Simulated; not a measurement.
# Ca2In4P4Os, a composed functional: a self-consistent calculation at fixed positions

Program: an electronic-structure code (development build), plane waves with its own PAW datasets. The cell is a crystal's, with a point defect. It was generated, and needn't be a real material.

## Input

Lengths are in Å, energies in eV and positions fractional. Keys for the starting density, mixing and convergence are left out.

```yaml
crystal:
  lattice:
    - [1.978505, 3.455796, -0.087914]
    - [-2.047741, 3.49577, 0.007281]
    - [-0.41202, -0.201492, 18.092305]
  atoms:
    - { symbol: Ca, position: [0.948552, 0.987595, 0.496007] }
    - { symbol: Ca, position: [0.068466, 0.029188, 0.988954] }
    - { symbol: In, position: [0.696056, 0.602266, 0.322734] }
    - { symbol: In, position: [0.375067, 0.241483, 0.835304] }
    - { symbol: In, position: [0.648212, 0.675421, 0.166562] }
    - { symbol: In, position: [0.372464, 0.3585, 0.667679] }
    - { symbol: P, position: [0.336875, 0.340948, 0.38244] }
    - { symbol: P, position: [0.600052, 0.703237, 0.890466] }
    - { symbol: P, position: [0.220124, 0.377864, 0.100889] }
    - { symbol: P, position: [0.60474, 0.737581, 0.596245] }
    - { symbol: Os, position: [0.005766, 0.889932, 0.763828] }
kpoints:
  mp_grid: { grid: [5, 5, 1], shift: [0.0, 0.5, 0.5] }
magnetization:
  spin_polarized: false
scf:
  occupations: { method: fermi_dirac }
  lower_state_search: "off"
hamiltonian:
  pseudopotentials: { kind: paw }
  xc:
    exchange: { pbe: { weight: 1.0, kappa: 0.914, mu: 0.1456 } }
    correlation: lda
basis:
  ecutwfc: 420
```

## Result

- Free energy: -40396.3733 eV per cell, -3672.3976 eV per atom (its zero depends on the PAW datasets)
- Energy extrapolated to zero smearing: -40396.2566 eV per cell
- Valence electrons: 108
- k-points at the start of the run: 13
- Spin: not polarised

Electrons near each atom are the smooth valence density's integral over a sphere (radii in Å: Ca 1.40, In 1.40, P 1.39, Os 1.40). The spheres may overlap, only waves up to 11 Å⁻¹ are summed, and the values aren't ionic charges.

| Atom | Electrons |
|---|---|
| Ca 1 | 8.45 |
| Ca 2 | 8.54 |
| In 3 | 11.61 |
| In 4 | 12.06 |
| In 5 | 11.57 |
| In 6 | 11.62 |
| P 7 | 4.66 |
| P 8 | 4.89 |
| P 9 | 4.64 |
| P 10 | 4.57 |
| Os 11 | 14.84 |

Long-wave Fourier components of the smooth valence density, as its integral over the cell times exp(-iG·r), in electrons:

| h k l | d, Å | Re | Im |
|---|---|---|---|
| 0 0 1 | 18.074 | 2.38 | 15.4 |
| 0 0 2 | 9.037 | -17.7 | 3.98 |
| 0 0 3 | 6.025 | -3.75 | -9.52 |
| 0 0 4 | 4.518 | -3.01 | -4.34 |
| 0 0 5 | 3.615 | 0.97 | 10.2 |
| 0 1 0 | 3.513 | 0.89 | 4.75 |
| 1 1 0 | 3.475 | 0.22 | 2.91 |
| 0 1 1 | 3.467 | 16.0 | 14.2 |
| 1 0 0 | 3.450 | -2.41 | -0.01 |
| 0 1 -1 | 3.430 | -8.63 | -15.4 |
| 1 1 -1 | 3.427 | 23.3 | -15.9 |
| 1 0 -1 | 3.422 | -18.8 | -10.9 |
| 1 1 1 | 3.397 | -30.6 | 0.71 |
| 1 0 1 | 3.357 | 19.9 | 0.28 |

This state isn't known to be the ground state.
